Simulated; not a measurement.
# La3Mg3Bi3, LDA: a self-consistent calculation at fixed positions

Program: an electronic-structure code (development build), plane waves with its own PAW datasets. The cell is a known structure type with other elements put in, then strained and with its atoms displaced. It was generated, and needn't be a real material.

## Input

Lengths are in Å, energies in eV and positions fractional. Keys for the starting density, mixing and convergence are left out.

```yaml
crystal:
  lattice:
    - [7.804082, -0.102507, -0.096291]
    - [-3.990815, 6.952639, -0.047277]
    - [-0.058891, -0.067388, 5.0147]
  atoms:
    - { symbol: La, position: [0.440754, 0.005398, 0.036004] }
    - { symbol: La, position: [0.580395, 0.641457, 0.024266] }
    - { symbol: La, position: [0.025039, 0.443593, 0.091091] }
    - { symbol: Mg, position: [0.80963, 0.044386, 0.474221] }
    - { symbol: Mg, position: [0.249313, 0.258156, 0.539293] }
    - { symbol: Mg, position: [0.020721, 0.753596, 0.444061] }
    - { symbol: Bi, position: [0.008518, 0.063567, 0.039201] }
    - { symbol: Bi, position: [0.693812, 0.394032, 0.499387] }
    - { symbol: Bi, position: [0.330202, 0.676639, 0.541516] }
kpoints:
  mp_grid: { grid: [3, 3, 4], shift: [0.5, 0.0, 0.5] }
magnetization:
  spin_polarized: false
scf:
  occupations: { method: fermi_dirac, width: 0.0131 }
  lower_state_search: "off"
hamiltonian:
  pseudopotentials: { kind: paw }
  xc: lda
basis:
  ecutwfc: 420
```

## Result

- Free energy: -60193.8961 eV per cell, -6688.2107 eV per atom (its zero depends on the PAW datasets)
- Energy extrapolated to zero smearing: -60193.8931 eV per cell
- Valence electrons: 108
- k-points at the start of the run: 18
- Spin: not polarised

Electrons near each atom are the smooth valence density's integral over a sphere (radii in Å: La 1.40, Mg 1.40, Bi 1.40). The spheres may overlap, only waves up to 11 Å⁻¹ are summed, and the values aren't ionic charges.

| Atom | Electrons |
|---|---|
| La 1 | 8.18 |
| La 2 | 8.23 |
| La 3 | 8.33 |
| Mg 4 | 8.98 |
| Mg 5 | 8.89 |
| Mg 6 | 8.99 |
| Bi 7 | 13.05 |
| Bi 8 | 13.00 |
| Bi 9 | 13.09 |

Long-wave Fourier components of the smooth valence density, as its integral over the cell times exp(-iG·r), in electrons:

| h k l | d, Å | Re | Im |
|---|---|---|---|
| 0 1 0 | 6.898 | -0.59 | -0.45 |
| 1 -1 0 | 6.869 | 2.21 | 7.41 |
| 1 0 0 | 6.714 | 7.53 | -2.00 |
| 0 0 1 | 5.012 | -15.9 | -8.93 |
| 0 1 -1 | 4.109 | 11.5 | 1.22 |
| 1 0 -1 | 4.085 | -2.08 | 8.07 |
| 1 -1 -1 | 4.064 | 7.82 | 5.09 |
| 1 -1 1 | 4.034 | 4.83 | 8.16 |
| 1 -2 0 | 4.008 | 12.8 | 17.8 |
| 0 1 1 | 4.002 | 12.2 | -3.89 |
| 1 0 1 | 3.951 | 6.79 | -8.23 |
| 1 1 0 | 3.916 | 15.8 | -4.60 |
| 2 -1 0 | 3.900 | 15.2 | 0.82 |
| 0 2 0 | 3.449 | 1.93 | -9.71 |

This state isn't known to be the ground state.
